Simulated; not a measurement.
# IrSb, a composed functional: a self-consistent calculation at fixed positions

Program: an electronic-structure code (development build), plane waves with its own PAW datasets. The cell is a known structure type with other elements put in, at an estimated volume. It was generated, and needn't be a real material.

## Input

Lengths are in Å, energies in eV and positions fractional. Keys for the starting density, mixing and convergence are left out.

```yaml
crystal:
  lattice:
    - [1.900366, 3.291526, 0.0]
    - [-1.900366, 3.291526, 0.0]
    - [0.0, -2.194351, 3.410632]
  atoms:
    - { symbol: Ir, position: [0.0, 0.0, 0.0] }
    - { symbol: Sb, position: [0.5, 0.5, 0.5] }
kpoints:
  mp_grid: { grid: [4, 4, 3], shift: [0, 0, 0] }
magnetization:
  spin_polarized: false
scf:
  occupations: { method: fermi_dirac, width: 0.1009 }
hamiltonian:
  pseudopotentials: { kind: paw }
  xc:
    exchange: pbe
    correlation: pbe
    exx: [{ coeff: 0.31, omega: 1.129 }, { coeff: 0.121 }]
basis:
  ecutwfc: 420
```

## Result

The hybrid ran on the mesh above. Its free energy and density were then corrected to a 6×6×5 mesh, by adding the change that a PBE run showed between the two meshes.

- Free energy: -18424.4833 eV per cell, -9212.2416 eV per atom (its zero depends on the PAW datasets)
- Valence electrons: 32
- k-points at the start of the run: 17
- Spin: not polarised

Electrons near each atom are the smooth valence density's integral over a sphere (radii in Å: Ir 1.40, Sb 1.40). The spheres may overlap, only waves up to 11 Å⁻¹ are summed, and the values aren't ionic charges.

| Atom | Electrons |
|---|---|
| Ir 1 | 15.94 |
| Sb 2 | 13.10 |

Long-wave Fourier components of the smooth valence density, as the integral over the cell of the density times exp(-iG·r), in electrons:

| h k l | d, Å | Re | Im |
|---|---|---|---|
| 0 0 1 | 3.411 | 1.48 | 0.00 |
| 1 0 0 | 3.133 | 1.29 | 0.00 |
| 1 1 -1 | 3.133 | 1.28 | 0.00 |
| 0 1 0 | 3.133 | 1.29 | 0.00 |
| 1 0 -1 | 2.768 | 17.3 | 0.00 |
| 1 1 0 | 2.768 | 17.3 | 0.00 |
| 0 1 -1 | 2.768 | 17.3 | 0.00 |
| 1 0 1 | 2.020 | 11.7 | 0.00 |
| 0 1 1 | 2.020 | 11.7 | 0.00 |
| 1 1 -2 | 2.020 | 11.7 | 0.00 |
| 2 1 -1 | 1.900 | 10.7 | 0.00 |
| 1 2 -1 | 1.900 | 10.7 | 0.00 |
| 1 -1 0 | 1.900 | 10.7 | 0.00 |
| 1 0 -2 | 1.738 | -0.69 | 0.00 |

This state isn't known to be the ground state.
